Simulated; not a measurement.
# Cu4O2Cl4, a composed functional: a self-consistent calculation at fixed positions

Program: an electronic-structure code (development build), plane waves with its own PAW datasets. The cell is a slab in vacuum. It was generated, and needn't be a real material.

## Input

Lengths are in Å, energies in eV and positions fractional. Keys for the starting density, mixing and convergence are left out.

```yaml
crystal:
  lattice:
    - [6.127466, 0.0, 0.0]
    - [-2.314646, -5.734356, 0.0]
    - [0.0, 0.0, 15.755574]
  atoms:
    - { symbol: Cu, position: [0.862271, 0.140807, 0.085794], spin: 1.0 }
    - { symbol: Cu, position: [0.333997, 0.620234, 0.09113], spin: 1.0 }
    - { symbol: Cu, position: [0.400402, 0.134995, 0.106295], spin: 1.0 }
    - { symbol: Cu, position: [0.141982, 0.359843, 0.250936], spin: 1.0 }
    - { symbol: O, position: [0.20759, 0.357956, 0.128371], spin: 0.0 }
    - { symbol: O, position: [0.555693, 0.948863, 0.059473], spin: 0.0 }
    - { symbol: Cl, position: [0.992936, 0.851378, 0.038611], spin: 0.0 }
    - { symbol: Cl, position: [0.327544, 0.757848, 0.241903], spin: 0.0 }
    - { symbol: Cl, position: [0.703999, 0.387376, 0.154779], spin: 0.0 }
    - { symbol: Cl, position: [0.91383, 0.992521, 0.277548], spin: 0.0 }
kpoints:
  mp_grid: { grid: [3, 3, 1], shift: [0.0, 0.5, 0.0] }
magnetization:
  spin_polarized: true
scf:
  occupations: { method: fermi_dirac, width: 0.1009 }
hamiltonian:
  pseudopotentials: { kind: paw }
  xc: { exchange: r2scan, correlation: pbesol }
basis:
  ecutwfc: 500
```

## Result

- Free energy: -32028.2800 eV per cell, -3202.8280 eV per atom (its zero depends on the PAW datasets)
- Energy extrapolated to zero smearing: -32028.2554 eV per cell
- Valence electrons: 116
- k-points at the start of the run: 5
- Spin: collinear
- Total spin moment of the cell: about 0.0 μB

Electrons near each atom are the smooth valence density's integral over a sphere (radii in Å: Cu 1.40, O 0.95, Cl 1.28). The spheres may overlap, only waves up to 11 Å⁻¹ are summed, and the values aren't ionic charges. The spin moments are the program's own, from other spheres that don't overlap.

| Atom | Electrons | Spin moment, μB |
|---|---|---|
| Cu 1 | 18.56 | -0.56 |
| Cu 2 | 19.14 | 0.46 |
| Cu 3 | 18.68 | -0.53 |
| Cu 4 | 18.39 | 0.55 |
| O 5 | 5.84 | 0.13 |
| O 6 | 5.66 | -0.27 |
| Cl 7 | 6.19 | -0.10 |
| Cl 8 | 6.20 | 0.16 |
| Cl 9 | 6.35 | -0.11 |
| Cl 10 | 6.20 | 0.09 |

Long-wave Fourier components of the smooth valence density, as the integral over the cell of the density times exp(-iG·r), in electrons:

| h k l | d, Å | Re | Im |
|---|---|---|---|
| 0 0 1 | 15.756 | 65.7 | -77.4 |
| 0 0 2 | 7.878 | -2.94 | -66.7 |
| 0 1 0 | 5.734 | 6.15 | -23.2 |
| 1 0 0 | 5.682 | 2.01 | -24.9 |
| 0 1 1 | 5.389 | -9.73 | -7.82 |
| 0 1 -1 | 5.389 | 30.3 | -12.6 |
| 1 0 1 | 5.345 | -30.4 | -12.9 |
| 1 0 -1 | 5.345 | 12.5 | -3.81 |
| 0 0 3 | 5.252 | -11.3 | -35.4 |
| 1 -1 0 | 5.103 | -5.04 | 36.3 |
| 1 -1 1 | 4.854 | 19.7 | 15.3 |
| 1 -1 -1 | 4.854 | -35.4 | 12.0 |
| 0 1 2 | 4.636 | -0.64 | 4.48 |
| 0 1 -2 | 4.636 | 32.8 | 14.5 |

This state isn't known to be the ground state.
